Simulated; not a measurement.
# Ge2Tb2Co2, r2SCAN: a self-consistent calculation at fixed positions

Program: an electronic-structure code (development build), plane waves with its own PAW datasets. The cell is a known structure type with other elements put in, then strained and with its atoms displaced. It was generated, and needn't be a real material.

## Input

Lengths are in Å, energies in eV and positions fractional. Keys for the starting density, mixing and convergence are left out.

```yaml
crystal:
  lattice:
    - [4.171382, 0.120831, 0.004824]
    - [0.120831, 4.276142, -0.027799]
    - [0.007906, -0.04556, 6.814824]
  atoms:
    - { symbol: Ge, position: [0.011351, 0.485807, 0.83553] }
    - { symbol: Ge, position: [0.501752, 0.992923, 0.190096] }
    - { symbol: Tb, position: [0.000201, 0.482226, 0.301949], spin: 6.0 }
    - { symbol: Tb, position: [0.507283, 0.989404, 0.673893], spin: 6.0 }
    - { symbol: Co, position: [0.984224, 0.989936, 0.990114], spin: 3.0 }
    - { symbol: Co, position: [0.489443, 0.477501, 0.984773], spin: 3.0 }
kpoints:
  mp_grid: { grid: [4, 4, 3], shift: [0.0, 0.5, 0.0] }
magnetization:
  spin_polarized: true
scf:
  occupations: { method: cold, width: 0.0215 }
hamiltonian:
  pseudopotentials: { kind: paw }
  xc: r2scan
basis:
  ecutwfc: 500
```

## Result

- Free energy: -38785.8248 eV per cell, -6464.3041 eV per atom (its zero depends on the PAW datasets)
- Energy extrapolated to zero smearing: -38785.8250 eV per cell
- Valence electrons: 100
- k-points at the start of the run: 24
- Spin: collinear
- Total spin moment of the cell: about 15.2 μB

Electrons near each atom are the smooth valence density's integral over a sphere (radii in Å: Ge 1.40, Tb 1.40, Co 1.39). The spheres may overlap, only waves up to 11 Å⁻¹ are summed, and the values aren't ionic charges. The spin moments are the program's own, from other spheres that don't overlap.

| Atom | Electrons | Spin moment, μB |
|---|---|---|
| Ge 1 | 13.32 | -0.03 |
| Ge 2 | 13.15 | -0.02 |
| Tb 3 | 16.69 | 6.10 |
| Tb 4 | 16.65 | 6.06 |
| Co 5 | 16.76 | 1.25 |
| Co 6 | 16.82 | 1.22 |

Long-wave Fourier components of the smooth valence density, as its integral over the cell times exp(-iG·r), in electrons:

| h k l | d, Å | Re | Im |
|---|---|---|---|
| 0 0 1 | 6.814 | 30.1 | 0.59 |
| 0 1 0 | 4.271 | 0.23 | -2.30 |
| 1 0 0 | 4.166 | -0.04 | 0.41 |
| 0 1 -1 | 3.640 | -2.49 | -5.65 |
| 0 1 1 | 3.597 | -3.98 | 2.96 |
| 1 0 1 | 3.559 | 3.54 | -5.36 |
| 1 0 -1 | 3.550 | 3.11 | 5.02 |
| 0 0 2 | 3.407 | -3.58 | 3.65 |
| 1 1 0 | 3.071 | -17.8 | 2.70 |
| 1 -1 0 | 2.900 | -16.2 | 4.08 |
| 1 1 -1 | 2.808 | 25.6 | 1.66 |
| 1 1 1 | 2.792 | 22.6 | 7.90 |
| 0 1 -2 | 2.681 | -2.34 | 29.3 |
| 1 -1 1 | 2.679 | 23.1 | 2.77 |

This state isn't known to be the ground state. An open f shell has many self-consistent states, and a run often ends in a higher one.
